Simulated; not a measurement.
# NH3, a composed functional: a self-consistent calculation at fixed positions

Program: an electronic-structure code (development build), plane waves with its own PAW datasets. The system is an isolated atom, molecule or cluster in a periodic box.

## Input

Lengths are in Å, energies in eV and positions fractional. Keys for the starting density, mixing and convergence are left out.

```yaml
crystal:
  lattice:
    - [10.707729, 0.0, 0.0]
    - [0.0, 11.267643, 0.0]
    - [0.0, 0.0, 11.149475]
  atoms:
    - { symbol: "N", position: [0.541304393, 0.492216967, 0.501340899] }
    - { symbol: H, position: [0.53412042, 0.460406897, 0.440521948] }
    - { symbol: H, position: [0.497526326, 0.435902011, 0.559478052] }
    - { symbol: H, position: [0.458695607, 0.564097989, 0.487092787] }
kpoints:
  mp_grid: { grid: [1, 1, 1], shift: [0, 0, 0] }
magnetization:
  spin_polarized: false
scf:
  occupations: { method: fermi_dirac }
hamiltonian:
  pseudopotentials: { kind: paw }
  xc:
    exchange: pbe
    correlation: pbe
    exx: { coeff: 0.245, omega: 0.118 }
basis:
  ecutwfc: 420
```

## Result

- Free energy: -429.7230 eV per cell, -107.4307 eV per atom (its zero depends on the PAW datasets)
- Valence electrons: 8
- k-points at the start of the run: 1
- Spin: not polarised

Electrons near each atom are the smooth valence density's integral over a sphere (radii in Å: N 1.02, H 0.66). The spheres may overlap, only waves up to 11 Å⁻¹ are summed, and the values aren't ionic charges.

| Atom | Electrons |
|---|---|
| N 1 | 5.53 |
| H 2 | 1.59 |
| H 3 | 0.96 |
| H 4 | 0.70 |

Long-wave Fourier components of the smooth valence density, as its integral over the cell times exp(-iG·r), in electrons:

| h k l | d, Å | Re | Im |
|---|---|---|---|
| 0 1 0 | 11.268 | -7.60 | -0.41 |
| 0 0 1 | 11.149 | -7.64 | 0.01 |
| 1 0 0 | 10.708 | -7.46 | 1.37 |
| 0 1 1 | 7.925 | 7.32 | 0.38 |
| 0 1 -1 | 7.925 | 7.21 | 0.37 |
| 1 1 0 | 7.762 | 7.24 | -0.93 |
| 1 -1 0 | 7.762 | 6.95 | -1.73 |
| 1 0 1 | 7.723 | 7.14 | -1.32 |
| 1 0 -1 | 7.723 | 7.12 | -1.30 |
| 1 1 1 | 6.370 | -6.99 | 0.89 |
| 1 1 -1 | 6.370 | -6.85 | 0.93 |
| 1 -1 1 | 6.370 | -6.60 | 1.66 |
| 1 -1 -1 | 6.370 | -6.69 | 1.62 |
| 0 2 0 | 5.634 | 6.53 | 0.76 |

This state isn't known to be the ground state.
